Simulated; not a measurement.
# La3Mg3Tl3, PBE: a self-consistent calculation at fixed positions

Program: an electronic-structure code (development build), plane waves with its own PAW datasets. The cell is strained, with displaced atoms. It was generated, and needn't be a real material.

## Input

Lengths are in Å, energies in eV and positions fractional. Keys for the starting density, mixing and convergence are left out.

```yaml
crystal:
  lattice:
    - [7.742675, 0.027556, -0.011834]
    - [-3.847473, 6.880681, -0.050544]
    - [-0.007238, -0.039873, 4.749173]
  atoms:
    - { symbol: La, position: [0.393328, 0.939445, 0.039352] }
    - { symbol: La, position: [0.550683, 0.551884, 0.95066] }
    - { symbol: La, position: [0.986477, 0.422274, 0.952219] }
    - { symbol: Mg, position: [0.776918, 0.994121, 0.443464] }
    - { symbol: Mg, position: [0.273061, 0.250255, 0.529586] }
    - { symbol: Mg, position: [0.988194, 0.778991, 0.491413] }
    - { symbol: Tl, position: [0.996468, 0.967002, 0.040011] }
    - { symbol: Tl, position: [0.684189, 0.278632, 0.510687] }
    - { symbol: Tl, position: [0.333401, 0.66195, 0.562224] }
kpoints:
  mp_grid: { grid: [3, 3, 4], shift: [0.5, 0.0, 0.0] }
magnetization:
  spin_polarized: false
scf:
  occupations: { method: fermi_dirac, width: 0.0473 }
  lower_state_search: "off"
hamiltonian:
  pseudopotentials: { kind: paw }
  xc: pbe
basis:
  ecutwfc: 420
```

## Result

- Free energy: -58855.2519 eV per cell, -6539.4724 eV per atom (its zero depends on the PAW datasets)
- Energy extrapolated to zero smearing: -58855.2422 eV per cell
- Valence electrons: 102
- k-points at the start of the run: 19
- Spin: not polarised

Electrons near each atom are the smooth valence density's integral over a sphere (radii in Å: La 1.40, Mg 1.40, Tl 1.40). The spheres may overlap, only waves up to 11 Å⁻¹ are summed, and the values aren't ionic charges.

| Atom | Electrons |
|---|---|
| La 1 | 8.24 |
| La 2 | 8.23 |
| La 3 | 8.23 |
| Mg 4 | 9.02 |
| Mg 5 | 8.89 |
| Mg 6 | 8.98 |
| Tl 7 | 11.50 |
| Tl 8 | 11.50 |
| Tl 9 | 11.57 |

Long-wave Fourier components of the smooth valence density, as its integral over the cell times exp(-iG·r), in electrons:

| h k l | d, Å | Re | Im |
|---|---|---|---|
| 0 1 0 | 6.894 | 5.94 | 2.97 |
| 1 0 0 | 6.771 | 3.92 | -0.49 |
| 1 -1 0 | 6.731 | 1.85 | 1.35 |
| 0 0 1 | 4.749 | -13.9 | 2.71 |
| 1 1 0 | 3.964 | 17.3 | 9.53 |
| 0 1 -1 | 3.941 | -0.33 | 16.0 |
| 1 -2 0 | 3.940 | 11.6 | -4.08 |
| 1 0 -1 | 3.908 | -1.01 | 1.76 |
| 1 -1 1 | 3.890 | 1.74 | -3.60 |
| 0 1 1 | 3.881 | 1.49 | -6.91 |
| 2 -1 0 | 3.871 | 10.3 | -10.3 |
| 1 -1 -1 | 3.870 | 4.98 | 0.22 |
| 1 0 1 | 3.868 | 9.00 | -6.37 |
| 0 2 0 | 3.447 | -0.60 | 6.64 |

This state isn't known to be the ground state.
